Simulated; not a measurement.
# Sc2Co4, a composed functional: a self-consistent calculation at fixed positions

Program: an electronic-structure code (development build), plane waves with its own PAW datasets. The cell is a known structure type with other elements put in, then strained and with its atoms displaced. It was generated, and needn't be a real material.

## Input

Lengths are in Å, energies in eV and positions fractional. Keys for the starting density, mixing and convergence are left out.

```yaml
crystal:
  lattice:
    - [-0.015923, 3.377269, 3.360763]
    - [3.717317, -0.168881, 3.513722]
    - [3.604923, 3.417834, -0.056487]
  atoms:
    - { symbol: Sc, position: [0.97254, 0.988418, 0.030985] }
    - { symbol: Sc, position: [0.223826, 0.23538, 0.289253] }
    - { symbol: Co, position: [0.646975, 0.643798, 0.574904] }
    - { symbol: Co, position: [0.18424, 0.629566, 0.568491] }
    - { symbol: Co, position: [0.64383, 0.638264, 0.134505] }
    - { symbol: Co, position: [0.577169, 0.131097, 0.638682] }
kpoints:
  mp_grid: { grid: [5, 4, 5], shift: [0.5, 0.5, 0.0] }
magnetization:
  spin_polarized: false
scf:
  occupations: { method: cold, width: 0.0577 }
  lower_state_search: "off"
hamiltonian:
  pseudopotentials: { kind: paw }
  xc: { exchange: { rpw86: 0.39, rpbe: 0.61 }, correlation: lyp }
basis:
  ecutwfc: 420
```

## Result

- Free energy: -24854.4679 eV per cell, -4142.4113 eV per atom (its zero depends on the PAW datasets)
- Energy extrapolated to zero smearing: -24854.4691 eV per cell
- Valence electrons: 90
- k-points at the start of the run: 50
- Spin: not polarised

Electrons near each atom are the smooth valence density's integral over a sphere (radii in Å: Sc 1.40, Co 1.39). The spheres may overlap, only waves up to 11 Å⁻¹ are summed, and the values aren't ionic charges.

| Atom | Electrons |
|---|---|
| Sc 1 | 9.68 |
| Sc 2 | 9.65 |
| Co 3 | 16.96 |
| Co 4 | 16.92 |
| Co 5 | 16.93 |
| Co 6 | 16.75 |

Long-wave Fourier components of the smooth valence density, as its integral over the cell times exp(-iG·r), in electrons:

| h k l | d, Å | Re | Im |
|---|---|---|---|
| 0 1 0 | 4.251 | -9.66 | 15.0 |
| 0 0 1 | 4.080 | -19.8 | 3.52 |
| 1 0 0 | 4.007 | -15.3 | 9.83 |
| 1 1 1 | 3.984 | -13.8 | -9.58 |
| 0 1 1 | 3.666 | 10.9 | 1.01 |
| 1 0 1 | 3.476 | 7.95 | 0.71 |
| 1 1 0 | 3.460 | -4.39 | -0.88 |
| 1 -1 0 | 2.567 | 12.2 | 0.36 |
| 1 2 1 | 2.549 | 10.1 | -4.44 |
| 0 1 -1 | 2.529 | 8.32 | -6.13 |
| 1 0 -1 | 2.485 | 10.7 | 11.6 |
| 1 1 2 | 2.480 | 11.1 | 1.89 |
| 2 1 1 | 2.382 | 8.81 | 8.30 |
| 0 2 1 | 2.240 | 16.4 | 22.3 |

This state isn't known to be the ground state.
